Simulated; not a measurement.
# Ge4Ca2Be4, a composed functional: a self-consistent calculation at fixed positions

Program: an electronic-structure code (development build), plane waves with its own PAW datasets. The cell is a slab in vacuum. It was generated, and needn't be a real material.

## Input

Lengths are in Å, energies in eV and positions fractional. Keys for the starting density, mixing and convergence are left out.

```yaml
crystal:
  lattice:
    - [4.081339, 0.0, 0.0]
    - [0.148764, -11.137769, 0.0]
    - [0.0, 0.0, 15.700793]
  atoms:
    - { symbol: Ge, position: [0.245285, 0.354257, 0.030831] }
    - { symbol: Ge, position: [0.708185, 0.516697, 0.217419] }
    - { symbol: Ca, position: [0.238348, 0.688263, 0.124125] }
    - { symbol: Ca, position: [0.735352, 0.183695, 0.121255] }
    - { symbol: Be, position: [0.211701, 0.993763, 0.211006] }
    - { symbol: Be, position: [0.730519, 0.871174, 0.035158] }
    - { symbol: Ge, position: [0.718786, 0.900895, 0.182359] }
    - { symbol: Ge, position: [0.247901, 0.965919, 0.057698] }
    - { symbol: Be, position: [0.745579, 0.47293, 0.060594] }
    - { symbol: Be, position: [0.218936, 0.400961, 0.183393] }
kpoints:
  mp_grid: { grid: [5, 2, 1], shift: [0.5, 0.5, 0.0] }
magnetization:
  spin_polarized: false
scf:
  occupations: { method: fermi_dirac }
  lower_state_search: "off"
hamiltonian:
  pseudopotentials: { kind: paw }
  xc:
    exchange: { pbe: { weight: 1.0, kappa: 1.255, mu: 0.1984 } }
    correlation: { pbe: { weight: 1.0, beta: 0.0394 } }
basis:
  ecutwfc: 420
```

## Result

- Free energy: -21192.9592 eV per cell, -2119.2959 eV per atom (its zero depends on the PAW datasets)
- Energy extrapolated to zero smearing: -21192.8639 eV per cell
- Valence electrons: 84
- k-points at the start of the run: 5
- Spin: not polarised

Electrons near each atom are the smooth valence density's integral over a sphere (radii in Å: Ge 1.40, Ca 1.40, Be 1.31). The spheres may overlap, only waves up to 11 Å⁻¹ are summed, and the values aren't ionic charges.

| Atom | Electrons |
|---|---|
| Ge 1 | 12.75 |
| Ge 2 | 12.73 |
| Ca 3 | 8.37 |
| Ca 4 | 8.36 |
| Be 5 | 1.63 |
| Be 6 | 1.70 |
| Ge 7 | 12.93 |
| Ge 8 | 12.90 |
| Be 9 | 1.52 |
| Be 10 | 1.55 |

Long-wave Fourier components of the smooth valence density, as its integral over the cell times exp(-iG·r), in electrons:

| h k l | d, Å | Re | Im |
|---|---|---|---|
| 0 0 1 | 15.701 | 53.6 | -51.7 |
| 0 1 0 | 11.138 | 2.52 | 1.57 |
| 0 1 1 | 9.084 | 12.5 | -3.79 |
| 0 1 -1 | 9.084 | -1.31 | -3.67 |
| 0 0 2 | 7.850 | 1.91 | -50.3 |
| 0 1 2 | 6.417 | 10.3 | -19.9 |
| 0 1 -2 | 6.417 | 2.56 | -4.95 |
| 0 2 0 | 5.569 | 16.1 | 18.0 |
| 0 2 1 | 5.248 | 11.1 | 1.59 |
| 0 2 -1 | 5.248 | -0.83 | 27.7 |
| 0 0 3 | 5.234 | -14.1 | -16.3 |
| 0 1 3 | 4.737 | -8.41 | -25.3 |
| 0 1 -3 | 4.737 | 2.89 | -0.94 |
| 0 2 2 | 4.542 | -2.74 | 4.58 |

This state isn't known to be the ground state.
